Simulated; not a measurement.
# TbBi2ClO4, PBE: a self-consistent calculation at fixed positions

Program: an electronic-structure code (development build), plane waves with its own PAW datasets. The cell matches entry 1526495 of the Crystallography Open Database, at 0.977 times its volume per atom.

## Input

Lengths are in Å, energies in eV and positions fractional. Keys for the starting density, mixing and convergence are left out.

```yaml
crystal:
  lattice:
    - [3.833781, 0.0, 0.0]
    - [0.0, 3.833781, 0.0]
    - [0.0, 0.0, 8.845889]
  atoms:
    - { symbol: Tb, position: [0.0, 0.0, 0.0] }
    - { symbol: Bi, position: [0.5, 0.5, 0.7182] }
    - { symbol: Bi, position: [0.5, 0.5, 0.2818] }
    - { symbol: Cl, position: [0.0, 0.0, 0.5] }
    - { symbol: O, position: [0.5, 0.0, 0.842] }
    - { symbol: O, position: [0.0, 0.5, 0.842] }
    - { symbol: O, position: [0.5, 0.0, 0.158] }
    - { symbol: O, position: [0.0, 0.5, 0.158] }
kpoints:
  mp_grid: { grid: [5, 5, 2], shift: [0.0, 0.0, 0.0] }
magnetization:
  spin_polarized: false
scf:
  occupations: { method: fermi_dirac }
  lower_state_search: "off"
hamiltonian:
  pseudopotentials: { kind: paw }
  xc: pbe
basis:
  ecutwfc: 420
```

## Result

- Free energy: -38086.1543 eV per cell, -4760.7693 eV per atom (its zero depends on the PAW datasets)
- Energy extrapolated to zero smearing: -38085.8110 eV per cell
- Valence electrons: 80
- k-points at the start of the run: 12
- Spin: not polarised

Electrons near each atom are the smooth valence density's integral over a sphere (radii in Å: Tb 1.40, Bi 1.40, Cl 1.28, O 0.95). The spheres may overlap, only waves up to 11 Å⁻¹ are summed, and the values aren't ionic charges.

| Atom | Electrons |
|---|---|
| Tb 1 | 16.93 |
| Bi 2 | 12.79 |
| Bi 3 | 12.79 |
| Cl 4 | 6.20 |
| O 5 | 5.71 |
| O 6 | 5.71 |
| O 7 | 5.71 |
| O 8 | 5.71 |

Long-wave Fourier components of the smooth valence density, as its integral over the cell times exp(-iG·r), in electrons:

| h k l | d, Å | Re | Im |
|---|---|---|---|
| 0 0 1 | 8.846 | 18.5 | 0.00 |
| 0 0 2 | 4.423 | -8.43 | 0.00 |
| 0 1 0 | 3.834 | -1.02 | 0.00 |
| 1 0 0 | 3.834 | -1.02 | 0.00 |
| 0 1 1 | 3.518 | 12.4 | 0.00 |
| 0 1 -1 | 3.518 | 12.4 | 0.00 |
| 1 0 1 | 3.518 | 12.4 | 0.00 |
| 1 0 -1 | 3.518 | 12.4 | 0.00 |
| 0 0 3 | 2.949 | -0.89 | 0.00 |
| 0 1 2 | 2.897 | 28.6 | 0.00 |
| 0 1 -2 | 2.897 | 28.6 | 0.00 |
| 1 0 2 | 2.897 | 28.6 | 0.00 |
| 1 0 -2 | 2.897 | 28.6 | 0.00 |
| 1 1 0 | 2.711 | 10.8 | 0.00 |

This state isn't known to be the ground state.
